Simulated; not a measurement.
# Mg3Sb2, PBE: a self-consistent calculation at fixed positions

Program: an electronic-structure code (development build), plane waves with its own PAW datasets. The cell is strained, with displaced atoms. It was generated, and needn't be a real material.

## Input

Lengths are in Å, energies in eV and positions fractional. Keys for the starting density, mixing and convergence are left out.

```yaml
crystal:
  lattice:
    - [4.591281, 0.101742, -0.008353]
    - [-2.207529, 3.993729, 0.076908]
    - [-0.013205, 0.132775, 7.22256]
  atoms:
    - { symbol: Mg, position: [0.318015, 0.705585, 0.61784] }
    - { symbol: Mg, position: [0.651609, 0.336649, 0.365459] }
    - { symbol: Sb, position: [0.357075, 0.656156, 0.247773] }
    - { symbol: Sb, position: [0.635983, 0.328751, 0.749984] }
    - { symbol: Mg, position: [0.027043, 0.023916, 0.019801] }
kpoints:
  mp_grid: { grid: [5, 5, 3], shift: [0.0, 0.5, 0.5] }
magnetization:
  spin_polarized: false
scf:
  occupations: { method: fermi_dirac }
  lower_state_search: "off"
hamiltonian:
  pseudopotentials: { kind: paw }
  xc: pbe
basis:
  ecutwfc: 420
```

## Result

- Free energy: -18741.7483 eV per cell, -3748.3497 eV per atom (its zero depends on the PAW datasets)
- Energy extrapolated to zero smearing: -18741.7460 eV per cell
- Valence electrons: 60
- k-points at the start of the run: 38
- Spin: not polarised

Electrons near each atom are the smooth valence density's integral over a sphere (radii in Å: Mg 1.40, Sb 1.40). The spheres may overlap, only waves up to 11 Å⁻¹ are summed, and the values aren't ionic charges.

| Atom | Electrons |
|---|---|
| Mg 1 | 8.99 |
| Mg 2 | 9.04 |
| Sb 3 | 13.32 |
| Sb 4 | 13.25 |
| Mg 5 | 8.64 |

Long-wave Fourier components of the smooth valence density, as its integral over the cell times exp(-iG·r), in electrons:

| h k l | d, Å | Re | Im |
|---|---|---|---|
| 0 0 1 | 7.219 | -3.61 | -1.75 |
| 1 0 0 | 4.067 | -14.4 | -2.42 |
| 0 1 0 | 4.040 | -9.89 | -0.89 |
| 1 -1 0 | 3.916 | -8.39 | -2.05 |
| 0 0 2 | 3.610 | -13.4 | -2.20 |
| 0 1 1 | 3.581 | 19.1 | -0.63 |
| 1 0 1 | 3.565 | 5.98 | -0.49 |
| 1 0 -1 | 3.522 | 18.9 | -0.30 |
| 1 -1 -1 | 3.474 | 3.10 | 4.01 |
| 0 1 -1 | 3.472 | 4.01 | -3.49 |
| 1 -1 1 | 3.411 | 23.6 | -2.08 |
| 0 1 2 | 2.742 | 27.3 | -2.52 |
| 1 0 2 | 2.719 | 5.01 | -4.70 |
| 1 -1 -2 | 2.683 | 0.91 | 0.00 |

This state isn't known to be the ground state.
